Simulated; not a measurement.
# Sb2P2O10, PBE: a self-consistent calculation at fixed positions

Program: an electronic-structure code (development build), plane waves with its own PAW datasets. The cell matches entry 1530584 of the Crystallography Open Database, at 0.983 times its volume per atom.

## Input

Lengths are in Å, energies in eV and positions fractional. Keys for the starting density, mixing and convergence are left out.

```yaml
crystal:
  lattice:
    - [3.37584, 3.993244, 0.0]
    - [3.37584, -3.993244, 0.0]
    - [3.05989, 0.0, -6.30158]
  atoms:
    - { symbol: Sb, position: [0.0, 0.0, 0.0] }
    - { symbol: Sb, position: [0.0, 0.0, 0.5] }
    - { symbol: P, position: [0.3348, 0.6652, 0.75] }
    - { symbol: P, position: [0.6652, 0.3348, 0.25] }
    - { symbol: O, position: [0.8635, 0.3133, 0.3746] }
    - { symbol: O, position: [0.6867, 0.1365, 0.1254] }
    - { symbol: O, position: [0.1365, 0.6867, 0.6254] }
    - { symbol: O, position: [0.3133, 0.8635, 0.8746] }
    - { symbol: O, position: [0.6288, 0.7408, 0.5988] }
    - { symbol: O, position: [0.2592, 0.3712, 0.9012] }
    - { symbol: O, position: [0.3712, 0.2592, 0.4012] }
    - { symbol: O, position: [0.7408, 0.6288, 0.0988] }
    - { symbol: O, position: [0.9105, 0.0895, 0.75] }
    - { symbol: O, position: [0.0895, 0.9105, 0.25] }
kpoints:
  mp_grid: { grid: [4, 4, 3], shift: [0.0, 0.0, 0.5] }
magnetization:
  spin_polarized: false
scf:
  occupations: { method: fermi_dirac }
  lower_state_search: "off"
hamiltonian:
  pseudopotentials: { kind: paw }
  xc: pbe
basis:
  ecutwfc: 420
```

## Result

- Free energy: -20153.5800 eV per cell, -1439.5414 eV per atom (its zero depends on the PAW datasets)
- Energy extrapolated to zero smearing: -20153.5800 eV per cell
- Valence electrons: 100
- k-points at the start of the run: 17
- Spin: not polarised

Electrons near each atom are the smooth valence density's integral over a sphere (radii in Å: Sb 1.40, P 1.39, O 0.95). The spheres may overlap, only waves up to 11 Å⁻¹ are summed, and the values aren't ionic charges.

| Atom | Electrons |
|---|---|
| Sb 1 | 14.13 |
| Sb 2 | 14.13 |
| P 3 | 10.10 |
| P 4 | 10.10 |
| O 5 | 5.97 |
| O 6 | 5.97 |
| O 7 | 5.97 |
| O 8 | 5.97 |
| O 9 | 5.99 |
| O 10 | 5.99 |
| O 11 | 5.99 |
| O 12 | 5.99 |
| O 13 | 5.84 |
| O 14 | 5.84 |

Long-wave Fourier components of the smooth valence density, as its integral over the cell times exp(-iG·r), in electrons:

| h k l | d, Å | Re | Im |
|---|---|---|---|
| 0 1 0 | 4.834 | 23.8 | 0.00 |
| 1 0 0 | 4.834 | 23.8 | 0.00 |
| 0 1 1 | 4.707 | -11.3 | 0.00 |
| 1 0 1 | 4.707 | 11.3 | 0.00 |
| 1 -1 0 | 3.993 | 19.0 | 0.00 |
| 1 -1 1 | 3.373 | -14.9 | 0.00 |
| 1 -1 -1 | 3.373 | 14.9 | 0.00 |
| 0 1 -1 | 3.319 | 12.9 | 0.00 |
| 1 0 -1 | 3.319 | -12.9 | 0.00 |
| 0 1 2 | 3.197 | 26.3 | 0.00 |
| 1 0 2 | 3.197 | 26.3 | 0.00 |
| 0 0 2 | 3.151 | 11.1 | 0.00 |
| 1 1 0 | 3.037 | 25.4 | 0.00 |
| 1 1 2 | 2.913 | 4.79 | 0.00 |

This state isn't known to be the ground state.
